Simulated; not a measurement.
# Sr2Si2Zn2P2, PBE: a self-consistent calculation at fixed positions

Program: an electronic-structure code (development build), plane waves with its own PAW datasets. The cell is a known structure type with other elements put in, then strained and with its atoms displaced. It was generated, and needn't be a real material.

## Input

Lengths are in Å, energies in eV and positions fractional. Keys for the starting density, mixing and convergence are left out.

```yaml
crystal:
  lattice:
    - [3.980273, 0.022338, 0.040068]
    - [0.022338, 3.973733, -0.000522]
    - [0.08956, -0.001166, 8.931944]
  atoms:
    - { symbol: Sr, position: [0.247796, 0.272914, 0.345005] }
    - { symbol: Sr, position: [0.73576, 0.731258, 0.656695] }
    - { symbol: Si, position: [0.272938, 0.740781, 0.495545] }
    - { symbol: Si, position: [0.730609, 0.261237, 0.491328] }
    - { symbol: Zn, position: [0.293969, 0.751912, 0.99891] }
    - { symbol: Zn, position: [0.73379, 0.238273, 0.006942] }
    - { symbol: P, position: [0.74145, 0.764276, 0.154833] }
    - { symbol: P, position: [0.224652, 0.286311, 0.841297] }
kpoints:
  mp_grid: { grid: [5, 5, 2], shift: [0.5, 0.5, 0.0] }
magnetization:
  spin_polarized: false
scf:
  occupations: { method: fermi_dirac, width: 0.0156 }
  lower_state_search: "off"
hamiltonian:
  pseudopotentials: { kind: paw }
  xc: pbe
basis:
  ecutwfc: 420
```

## Result

- Free energy: -16502.5816 eV per cell, -2062.8227 eV per atom (its zero depends on the PAW datasets)
- Energy extrapolated to zero smearing: -16502.5797 eV per cell
- Valence electrons: 62
- k-points at the start of the run: 26
- Spin: not polarised

Electrons near each atom are the smooth valence density's integral over a sphere (radii in Å: Sr 1.40, Si 1.40, Zn 1.40, P 1.39). The spheres may overlap, only waves up to 11 Å⁻¹ are summed, and the values aren't ionic charges.

| Atom | Electrons |
|---|---|
| Sr 1 | 8.82 |
| Sr 2 | 8.69 |
| Si 3 | 3.86 |
| Si 4 | 3.84 |
| Zn 5 | 11.55 |
| Zn 6 | 11.53 |
| P 7 | 4.63 |
| P 8 | 4.56 |

Long-wave Fourier components of the smooth valence density, as its integral over the cell times exp(-iG·r), in electrons:

| h k l | d, Å | Re | Im |
|---|---|---|---|
| 0 0 1 | 8.931 | 10.7 | -0.59 |
| 0 0 2 | 4.465 | 17.0 | -0.35 |
| 1 0 0 | 3.979 | -4.30 | 0.32 |
| 0 1 0 | 3.974 | -1.48 | 0.09 |
| 1 0 1 | 3.662 | -7.34 | 0.45 |
| 0 1 -1 | 3.631 | 7.38 | 0.76 |
| 0 1 1 | 3.630 | -3.99 | -0.43 |
| 1 0 -1 | 3.608 | 2.06 | 0.40 |
| 1 0 2 | 3.001 | 9.28 | 1.06 |
| 0 0 3 | 2.977 | 20.1 | -1.45 |
| 0 1 -2 | 2.969 | -9.77 | 0.73 |
| 0 1 2 | 2.968 | 11.9 | -0.69 |
| 1 0 -2 | 2.942 | -15.7 | -0.56 |
| 1 1 0 | 2.828 | 6.01 | -1.09 |

This state isn't known to be the ground state.
